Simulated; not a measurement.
# W2O8Pb2, a composed functional: a self-consistent calculation at fixed positions

Program: an electronic-structure code (development build), plane waves with its own PAW datasets. The cell is strained, with displaced atoms. It was generated, and needn't be a real material.

## Input

Lengths are in Å, energies in eV and positions fractional. Keys for the starting density, mixing and convergence are left out.

```yaml
crystal:
  lattice:
    - [-0.060142, 5.504454, -0.03416]
    - [5.620769, -0.060142, -0.03013]
    - [2.813511, 2.759794, -6.051487]
  atoms:
    - { symbol: W, position: [0.366957, 0.112419, 0.746584] }
    - { symbol: W, position: [0.626053, 0.893624, 0.231267] }
    - { symbol: O, position: [0.790994, 0.614389, 0.211198] }
    - { symbol: O, position: [0.08828, 0.975919, 0.723517] }
    - { symbol: O, position: [0.504515, 0.181939, 0.20414] }
    - { symbol: O, position: [0.660887, 0.291438, 0.720752] }
    - { symbol: O, position: [0.216247, 0.378487, 0.767581] }
    - { symbol: O, position: [0.903603, 0.998349, 0.277587] }
    - { symbol: O, position: [0.511001, 0.835919, 0.780454] }
    - { symbol: O, position: [0.325005, 0.722839, 0.263465] }
    - { symbol: Pb, position: [0.870339, 0.614156, 0.754282] }
    - { symbol: Pb, position: [0.116595, 0.371709, 0.243512] }
kpoints:
  mp_grid: { grid: [4, 4, 3], shift: [0.5, 0.5, 0.0] }
magnetization:
  spin_polarized: false
scf:
  occupations: { method: fermi_dirac }
  lower_state_search: "off"
hamiltonian:
  pseudopotentials: { kind: paw }
  xc: { exchange: rpbe, correlation: pbe }
basis:
  ecutwfc: 420
```

## Result

- Free energy: -49184.1662 eV per cell, -4098.6805 eV per atom (its zero depends on the PAW datasets)
- Energy extrapolated to zero smearing: -49184.0520 eV per cell
- Valence electrons: 104
- k-points at the start of the run: 24
- Spin: not polarised

Electrons near each atom are the smooth valence density's integral over a sphere (radii in Å: W 1.40, O 0.95, Pb 1.40). The spheres may overlap, only waves up to 11 Å⁻¹ are summed, and the values aren't ionic charges.

| Atom | Electrons |
|---|---|
| W 1 | 14.21 |
| W 2 | 13.92 |
| O 3 | 5.70 |
| O 4 | 5.77 |
| O 5 | 5.81 |
| O 6 | 5.76 |
| O 7 | 5.79 |
| O 8 | 5.75 |
| O 9 | 5.82 |
| O 10 | 5.76 |
| Pb 11 | 11.89 |
| Pb 12 | 11.88 |

Long-wave Fourier components of the smooth valence density, as the integral over the cell of the density times exp(-iG·r), in electrons:

| h k l | d, Å | Re | Im |
|---|---|---|---|
| 0 0 1 | 6.019 | 3.12 | 0.26 |
| 0 1 1 | 5.114 | 4.89 | 0.40 |
| 0 1 0 | 5.071 | 6.39 | -0.46 |
| 1 0 1 | 5.029 | 3.97 | 0.38 |
| 1 0 0 | 4.981 | -3.80 | 0.80 |
| 1 -1 0 | 3.975 | -0.97 | -1.45 |
| 1 1 1 | 3.890 | 0.47 | -0.69 |
| 1 -1 1 | 3.319 | 26.7 | 1.80 |
| 1 -1 -1 | 3.315 | -28.1 | -0.54 |
| 1 1 2 | 3.292 | 27.6 | 2.77 |
| 0 1 2 | 3.283 | -8.47 | -0.29 |
| 1 0 2 | 3.262 | 6.25 | 2.55 |
| 0 1 -1 | 3.248 | -6.80 | 1.36 |
| 1 1 0 | 3.243 | -26.3 | -0.08 |

This state isn't known to be the ground state.
